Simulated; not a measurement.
# TeLi2, BLYP: a self-consistent calculation at fixed positions

Program: an electronic-structure code (development build), plane waves with its own PAW datasets. The cell matches entry 1010875 of the Crystallography Open Database, at 1.030 times its volume per atom.

## Input

Lengths are in Å, energies in eV and positions fractional. Keys for the starting density, mixing and convergence are left out.

```yaml
crystal:
  lattice:
    - [0.0, 3.28378583, 3.28378583]
    - [3.28378583, 0.0, 3.28378583]
    - [3.28378583, 3.28378583, 0.0]
  atoms:
    - { symbol: Te, position: [0.0, 0.0, 0.0] }
    - { symbol: Li, position: [0.25, 0.25, 0.25] }
    - { symbol: Li, position: [0.75, 0.75, 0.75] }
kpoints:
  mp_grid: { grid: [5, 5, 5], shift: [0.0, 0.0, 0.0] }
magnetization:
  spin_polarized: false
scf:
  occupations: { method: gaussian, width: 0.0631 }
  lower_state_search: "off"
hamiltonian:
  pseudopotentials: { kind: paw }
  xc: blyp
basis:
  ecutwfc: 420
```

## Result

- Free energy: -7410.6140 eV per cell, -2470.2047 eV per atom (its zero depends on the PAW datasets)
- Energy extrapolated to zero smearing: -7410.6140 eV per cell
- Valence electrons: 22
- k-points at the start of the run: 10
- Spin: not polarised

Electrons near each atom are the smooth valence density's integral over a sphere (radii in Å: Te 1.40, Li 1.40). The spheres may overlap, only waves up to 11 Å⁻¹ are summed, and the values aren't ionic charges.

| Atom | Electrons |
|---|---|
| Te 1 | 14.26 |
| Li 2 | 2.59 |
| Li 3 | 2.59 |

Long-wave Fourier components of the smooth valence density, as its integral over the cell times exp(-iG·r), in electrons:

| h k l | d, Å | Re | Im |
|---|---|---|---|
| 0 0 1 | 3.792 | 11.3 | 0.00 |
| 0 1 0 | 3.792 | 11.3 | 0.00 |
| 1 0 0 | 3.792 | 11.3 | 0.00 |
| 1 1 1 | 3.792 | 11.3 | 0.00 |
| 0 1 1 | 3.284 | 6.37 | 0.00 |
| 1 0 1 | 3.284 | 6.37 | 0.00 |
| 1 1 0 | 3.284 | 6.37 | 0.00 |
| 0 1 -1 | 2.322 | 10.4 | 0.00 |
| 1 0 -1 | 2.322 | 10.4 | 0.00 |
| 1 1 2 | 2.322 | 10.4 | 0.00 |
| 1 -1 0 | 2.322 | 10.4 | 0.00 |
| 1 2 1 | 2.322 | 10.4 | 0.00 |
| 2 1 1 | 2.322 | 10.4 | 0.00 |
| 0 1 2 | 1.980 | 5.81 | 0.00 |

This state isn't known to be the ground state.
